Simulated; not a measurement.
# H2Hf, PBE: a self-consistent calculation at fixed positions

Program: an electronic-structure code (development build), plane waves with its own PAW datasets. The cell is strained, with displaced atoms. It was generated, and needn't be a real material.

## Input

Lengths are in Å, energies in eV and positions fractional. Keys for the starting density, mixing and convergence are left out.

```yaml
crystal:
  lattice:
    - [-1.769399, 1.791872, 2.229951]
    - [1.735216, -1.755922, 2.174019]
    - [1.802142, 1.788666, -2.20128]
  atoms:
    - { symbol: H, position: [0.784846, 0.187395, 0.456994] }
    - { symbol: H, position: [0.199046, 0.799148, 0.386279] }
    - { symbol: Hf, position: [0.969888, 0.997597, 0.929626] }
kpoints:
  mp_grid: { grid: [6, 7, 7], shift: [0.5, 0.0, 0.0] }
magnetization:
  spin_polarized: false
scf:
  occupations: { method: fermi_dirac }
  lower_state_search: "off"
hamiltonian:
  pseudopotentials: { kind: paw }
  xc: pbe
basis:
  ecutwfc: 420
```

## Result

- Free energy: -15753.9880 eV per cell, -5251.3293 eV per atom (its zero depends on the PAW datasets)
- Energy extrapolated to zero smearing: -15753.9776 eV per cell
- Valence electrons: 28
- k-points at the start of the run: 147
- Spin: not polarised

Electrons near each atom are the smooth valence density's integral over a sphere (radii in Å: H 0.66, Hf 1.40). The spheres may overlap, only waves up to 11 Å⁻¹ are summed, and the values aren't ionic charges.

| Atom | Electrons |
|---|---|
| H 1 | 0.74 |
| H 2 | 0.73 |
| Hf 3 | 24.09 |

Long-wave Fourier components of the smooth valence density, as its integral over the cell times exp(-iG·r), in electrons:

| h k l | d, Å | Re | Im |
|---|---|---|---|
| 1 0 0 | 2.800 | 16.6 | 3.14 |
| 1 0 -1 | 2.779 | 15.9 | -4.08 |
| 0 1 -1 | 2.756 | 14.2 | -6.43 |
| 0 1 0 | 2.736 | 16.7 | 0.26 |
| 0 0 1 | 2.540 | 12.9 | 6.02 |
| 1 -1 0 | 2.493 | 14.0 | 2.62 |
| 1 1 -1 | 2.202 | 12.2 | -2.78 |
| 1 -1 1 | 1.790 | 9.00 | 6.30 |
| 1 -1 -1 | 1.768 | 10.6 | -3.08 |
| 2 0 -1 | 1.669 | 10.1 | -0.87 |
| 1 1 0 | 1.664 | 9.98 | 1.99 |
| 1 1 -2 | 1.663 | 7.70 | -6.40 |
| 0 2 -1 | 1.632 | 8.75 | -3.82 |
| 1 0 1 | 1.515 | 6.22 | 4.57 |

This state isn't known to be the ground state.
